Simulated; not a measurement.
# S4Ru2, PBEsol +U with spin-orbit coupling: a self-consistent calculation at fixed positions

Program: an electronic-structure code (development build), plane waves with its own PAW datasets. The cell is a known structure type with other elements put in, then strained and with its atoms displaced. It was generated, and needn't be a real material.

## Input

Lengths are in Å, energies in eV and positions fractional. Keys for the starting density, mixing and convergence are left out.

```yaml
crystal:
  lattice:
    - [3.663828, -0.035683, 0.057263]
    - [-0.035683, 3.652716, 0.064661]
    - [0.11683, 0.131924, 7.599037]
  atoms:
    - { symbol: S, position: [0.993351, 0.007381, 0.991056] }
    - { symbol: S, position: [0.479551, 0.503573, 0.009011] }
    - { symbol: S, position: [0.479348, 0.988541, 0.635141] }
    - { symbol: S, position: [0.995371, 0.482165, 0.367019] }
    - { symbol: Ru, position: [0.498114, 0.00264, 0.273726], spin: 2, spin_axis: [0.99983, -0.00974, 0.01563] }
    - { symbol: Ru, position: [0.008366, 0.480116, 0.727978], spin: 2, spin_axis: [0.99983, -0.00974, 0.01563] }
kpoints:
  mp_grid: { grid: [5, 5, 3], shift: [0.5, 0.5, 0.0] }
magnetization:
  noncollinear: true
  spin_orbit: true
scf:
  occupations: { method: fermi_dirac }
hamiltonian:
  pseudopotentials: { kind: paw_fr }
  xc: pbesol
  hubbard:
    projectors: all-electron-ortho-atomic
    sites: [{ species: Ru, l: d, u_eff: 2.15 }]
basis:
  ecutwfc: 420
```

## Result

- Free energy: -15168.8099 eV per cell, -2528.1350 eV per atom (its zero depends on the PAW datasets)
- Energy extrapolated to zero smearing: -15168.7367 eV per cell
- Valence electrons: 56
- k-points at the start of the run: 75
- Spin: spinor wavefunctions
- Total spin moment of the cell: about (0.1, 0.0, -0.1) μB

Electrons near each atom are the smooth valence density's integral over a sphere (radii in Å: S 1.32, Ru 1.40). The spheres may overlap, only waves up to 11 Å⁻¹ are summed, and the values aren't ionic charges. The spin moments are the program's own, under a smooth weight round each atom that overlaps its neighbours', so an atom can show some of a neighbour's spin and they needn't add up to the total.

| Atom | Electrons | Spin moment (x, y, z), μB |
|---|---|---|
| S 1 | 5.17 | 0.00, 0.00, -0.01 |
| S 2 | 5.16 | 0.00, 0.00, 0.00 |
| S 3 | 5.14 | 0.00, 0.00, 0.01 |
| S 4 | 5.13 | 0.00, 0.00, -0.01 |
| Ru 5 | 14.77 | 0.25, 0.19, -1.23 |
| Ru 6 | 14.80 | -0.18, -0.18, 1.11 |

Eigenvalues of the Hubbard occupation matrices (spin and orbital together):

- Ru 5 4d: 0.39 0.43 0.51 0.57 0.73 0.85 0.87 0.89 0.91 0.94
- Ru 6 4d: 0.38 0.45 0.52 0.62 0.71 0.84 0.86 0.88 0.91 0.94

Long-wave Fourier components of the smooth valence density, as its integral over the cell times exp(-iG·r), in electrons:

| h k l | d, Å | Re | Im |
|---|---|---|---|
| 0 0 1 | 7.593 | -0.79 | 0.07 |
| 0 0 2 | 3.796 | -15.9 | 0.24 |
| 1 0 0 | 3.662 | 0.05 | -1.36 |
| 0 1 0 | 3.651 | 0.09 | -1.82 |
| 1 0 1 | 3.340 | 0.86 | 16.7 |
| 0 1 1 | 3.337 | 0.62 | -15.7 |
| 1 0 -1 | 3.258 | -0.67 | -16.3 |
| 0 1 -1 | 3.245 | -0.82 | 15.9 |
| 0 1 2 | 2.679 | 0.07 | 2.42 |
| 1 0 2 | 2.678 | -0.46 | 0.02 |
| 1 -1 0 | 2.612 | -16.5 | 1.77 |
| 1 0 -2 | 2.595 | 0.47 | 0.94 |
| 0 1 -2 | 2.586 | -0.18 | -0.26 |
| 1 1 0 | 2.559 | -16.2 | -0.96 |

This state isn't known to be the ground state.
